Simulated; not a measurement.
# Sr2Au2Bi2, PBE with spin-orbit coupling: a self-consistent calculation at fixed positions

Program: an electronic-structure code (development build), plane waves with its own PAW datasets. The cell is a known structure type with other elements put in, then strained and with its atoms displaced. It was generated, and needn't be a real material.

## Input

Lengths are in Å, energies in eV and positions fractional. Keys for the starting density, mixing and convergence are left out.

```yaml
crystal:
  lattice:
    - [4.691712, -0.016357, -0.079685]
    - [-2.360022, 4.115816, 0.000504]
    - [-0.138582, -0.078998, 8.275624]
  atoms:
    - { symbol: Sr, position: [0.99546, 0.976322, 0.030038] }
    - { symbol: Sr, position: [0.973322, 0.977898, 0.504155] }
    - { symbol: Au, position: [0.350652, 0.678371, 0.240679] }
    - { symbol: Au, position: [0.656233, 0.317391, 0.727547] }
    - { symbol: Bi, position: [0.321804, 0.653839, 0.732442] }
    - { symbol: Bi, position: [0.659178, 0.258837, 0.245519] }
kpoints:
  mp_grid: { grid: [5, 5, 2], shift: [0.0, 0.0, 0.0] }
magnetization:
  noncollinear: true
  spin_orbit: true
scf:
  occupations: { method: fermi_dirac }
hamiltonian:
  pseudopotentials: { kind: paw_fr }
  xc: pbe
basis:
  ecutwfc: 420
```

## Result

- Free energy: -58342.7229 eV per cell, -9723.7871 eV per atom (its zero depends on the PAW datasets)
- Energy extrapolated to zero smearing: -58342.7128 eV per cell
- Valence electrons: 88
- k-points at the start of the run: 26
- Spin: spinor wavefunctions, with every site's spin moment under 0.01 μB

Electrons near each atom are the smooth valence density's integral over a sphere (radii in Å: Sr 1.40, Au 1.40, Bi 1.40). The spheres may overlap, only waves up to 11 Å⁻¹ are summed, and the values aren't ionic charges.

| Atom | Electrons |
|---|---|
| Sr 1 | 8.08 |
| Sr 2 | 8.09 |
| Au 3 | 18.08 |
| Au 4 | 17.95 |
| Bi 5 | 13.10 |
| Bi 6 | 13.26 |

Long-wave Fourier components of the smooth valence density, as the integral over the cell of the density times exp(-iG·r), in electrons:

| h k l | d, Å | Re | Im |
|---|---|---|---|
| 0 0 1 | 8.271 | -2.74 | -1.60 |
| 0 0 2 | 4.136 | -36.9 | -11.3 |
| 0 1 0 | 4.107 | -6.50 | -0.24 |
| 1 -1 0 | 4.086 | -15.7 | 2.90 |
| 1 0 0 | 4.060 | -14.5 | 0.99 |
| 0 1 -1 | 3.707 | -6.33 | 6.87 |
| 1 0 -1 | 3.702 | 6.37 | -2.52 |
| 1 -1 -1 | 3.692 | -8.63 | -0.98 |
| 0 1 1 | 3.651 | 8.14 | -4.04 |
| 1 -1 1 | 3.635 | 10.2 | 1.80 |
| 1 0 1 | 3.590 | -4.65 | -1.19 |
| 1 0 -2 | 2.955 | 28.6 | -0.48 |
| 0 1 -2 | 2.943 | 23.3 | 1.54 |
| 1 -1 -2 | 2.936 | 30.3 | -4.72 |

This state isn't known to be the ground state.
